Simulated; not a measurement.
# F2S2Ce2, PBE0: a self-consistent calculation at fixed positions

Program: an electronic-structure code (development build), plane waves with its own PAW datasets. The cell matches entry 1525884 of the Crystallography Open Database, at 1.012 times its volume per atom.

## Input

Lengths are in Å, energies in eV and positions fractional. Keys for the starting density, mixing and convergence are left out.

```yaml
crystal:
  lattice:
    - [4.007801, 0.0, 0.0]
    - [0.0, 4.007801, 0.0]
    - [0.0, 0.0, 6.975322]
  atoms:
    - { symbol: F, position: [0.75, 0.25, 0.0], spin: 0.0 }
    - { symbol: F, position: [0.25, 0.75, 0.0], spin: 0.0 }
    - { symbol: S, position: [0.25, 0.25, 0.648], spin: 0.0 }
    - { symbol: S, position: [0.75, 0.75, 0.352], spin: 0.0 }
    - { symbol: Ce, position: [0.25, 0.25, 0.2316], spin: 1.0 }
    - { symbol: Ce, position: [0.75, 0.75, 0.7684], spin: -1.0 }
kpoints:
  mp_grid: { grid: [5, 5, 3], shift: [0, 0, 0] }
magnetization:
  spin_polarized: true
scf:
  occupations: { method: fermi_dirac }
hamiltonian:
  pseudopotentials: { kind: paw }
  xc: pbe0
basis:
  ecutwfc: 420
```

## Result

- Free energy: -16591.5976 eV per cell, -2765.2663 eV per atom (its zero depends on the PAW datasets)
- Energy extrapolated to zero smearing: -16591.5976 eV per cell
- Valence electrons: 50
- k-points at the start of the run: 12
- Spin: collinear
- Total spin moment of the cell: about 0.0 μB

Electrons near each atom are the smooth valence density's integral over a sphere (radii in Å: F 0.96, S 1.32, Ce 1.40). The spheres may overlap, only waves up to 11 Å⁻¹ are summed, and the values aren't ionic charges. The spin moments are the program's own, from other spheres that don't overlap.

| Atom | Electrons | Spin moment, μB |
|---|---|---|
| F 1 | 6.76 | 0.00 |
| F 2 | 6.76 | 0.00 |
| S 3 | 5.44 | 0.01 |
| S 4 | 5.44 | -0.01 |
| Ce 5 | 9.16 | 0.96 |
| Ce 6 | 9.16 | -0.96 |

Long-wave Fourier components of the smooth valence density, as its integral over the cell times exp(-iG·r), in electrons:

| h k l | d, Å | Re | Im |
|---|---|---|---|
| 0 0 1 | 6.975 | 9.32 | 0.00 |
| 0 0 2 | 3.488 | -1.26 | 0.00 |
| 0 1 1 | 3.475 | -5.79 | 0.00 |
| 0 1 -1 | 3.475 | 5.79 | 0.00 |
| 1 0 1 | 3.475 | -5.79 | 0.00 |
| 1 0 -1 | 3.475 | 5.79 | 0.00 |
| 1 1 0 | 2.834 | -2.46 | 0.00 |
| 1 -1 0 | 2.834 | 2.46 | 0.00 |
| 0 1 2 | 2.631 | -5.57 | 0.00 |
| 0 1 -2 | 2.631 | 5.57 | 0.00 |
| 1 0 2 | 2.631 | -5.57 | 0.00 |
| 1 0 -2 | 2.631 | 5.57 | 0.00 |
| 1 1 1 | 2.626 | 11.8 | 0.00 |
| 1 1 -1 | 2.626 | 11.8 | 0.00 |

This state isn't known to be the ground state. A hybrid can settle in a wrong state on a partly filled d or f shell, so these values are doubtful.
